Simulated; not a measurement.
# Cu7Ba2S6, a composed functional: a self-consistent calculation at fixed positions

Program: an electronic-structure code (development build), plane waves with its own PAW datasets. The cell is a crystal's, with a point defect. It was generated, and needn't be a real material.

## Input

Lengths are in Å, energies in eV and positions fractional. Keys for the starting density, mixing and convergence are left out.

```yaml
crystal:
  lattice:
    - [3.946112, -0.008295, -0.054734]
    - [1.987225, -7.101987, -0.091069]
    - [0.139901, -0.095328, -10.497732]
  atoms:
    - { symbol: Cu, position: [0.102496, 0.782214, 0.464848] }
    - { symbol: Cu, position: [0.895746, 0.209149, 0.968686] }
    - { symbol: Cu, position: [0.11887, 0.785285, 0.032011] }
    - { symbol: Ba, position: [0.243514, 0.511392, 0.751477] }
    - { symbol: Ba, position: [0.758143, 0.498673, 0.246712] }
    - { symbol: S, position: [0.06209, 0.863399, 0.245188] }
    - { symbol: S, position: [0.908603, 0.139677, 0.751264] }
    - { symbol: S, position: [0.652152, 0.705096, 0.552706] }
    - { symbol: S, position: [0.333696, 0.298175, 0.053076] }
    - { symbol: S, position: [0.368093, 0.295903, 0.45231] }
    - { symbol: S, position: [0.668964, 0.705043, 0.945881] }
    - { symbol: Cu, position: [0.503725, 0.003178, 0.624074] }
    - { symbol: Cu, position: [0.491909, 0.000649, 0.124848] }
    - { symbol: Cu, position: [0.502457, 0.997038, 0.370537] }
    - { symbol: Cu, position: [0.501839, 0.00944, 0.872059] }
kpoints:
  mp_grid: { grid: [5, 3, 2], shift: [0.0, 0.0, 0.5] }
magnetization:
  spin_polarized: false
scf:
  occupations: { method: fermi_dirac }
  lower_state_search: "off"
hamiltonian:
  pseudopotentials: { kind: paw }
  xc:
    exchange: { pbe: { weight: 1.0, kappa: 0.922, mu: 0.2643 } }
    correlation: pbe
basis:
  ecutwfc: 420
```

## Result

- Free energy: -63989.1710 eV per cell, -4265.9447 eV per atom (its zero depends on the PAW datasets)
- Energy extrapolated to zero smearing: -63989.0796 eV per cell
- Valence electrons: 189
- k-points at the start of the run: 15
- Spin: not polarised

Electrons near each atom are the smooth valence density's integral over a sphere (radii in Å: Cu 1.40, Ba 1.40, S 1.32). The spheres may overlap, only waves up to 11 Å⁻¹ are summed, and the values aren't ionic charges.

| Atom | Electrons |
|---|---|
| Cu 1 | 18.74 |
| Cu 2 | 18.76 |
| Cu 3 | 18.77 |
| Ba 4 | 7.39 |
| Ba 5 | 7.39 |
| S 6 | 5.46 |
| S 7 | 5.35 |
| S 8 | 5.50 |
| S 9 | 5.51 |
| S 10 | 5.23 |
| S 11 | 5.50 |
| Cu 12 | 18.44 |
| Cu 13 | 18.62 |
| Cu 14 | 18.51 |
| Cu 15 | 18.61 |

Long-wave Fourier components of the smooth valence density, as its integral over the cell times exp(-iG·r), in electrons:

| h k l | d, Å | Re | Im |
|---|---|---|---|
| 0 0 1 | 10.493 | 18.6 | -4.11 |
| 0 1 0 | 7.097 | 68.9 | 16.9 |
| 0 1 1 | 5.928 | 17.1 | -18.0 |
| 0 1 -1 | 5.830 | -7.83 | -16.2 |
| 0 0 2 | 5.247 | 38.3 | 6.69 |
| 0 1 2 | 4.256 | 16.8 | 15.7 |
| 0 1 -2 | 4.183 | 5.11 | 12.4 |
| 1 1 0 | 3.805 | -28.5 | 11.7 |
| 1 0 0 | 3.797 | -27.9 | -9.70 |
| 1 1 1 | 3.613 | 13.6 | -13.4 |
| 1 0 1 | 3.595 | 7.52 | 4.27 |
| 0 2 0 | 3.549 | 16.6 | 2.77 |
| 1 0 -1 | 3.547 | 16.7 | 9.69 |
| 1 1 -1 | 3.542 | 11.5 | -8.97 |

This state isn't known to be the ground state.
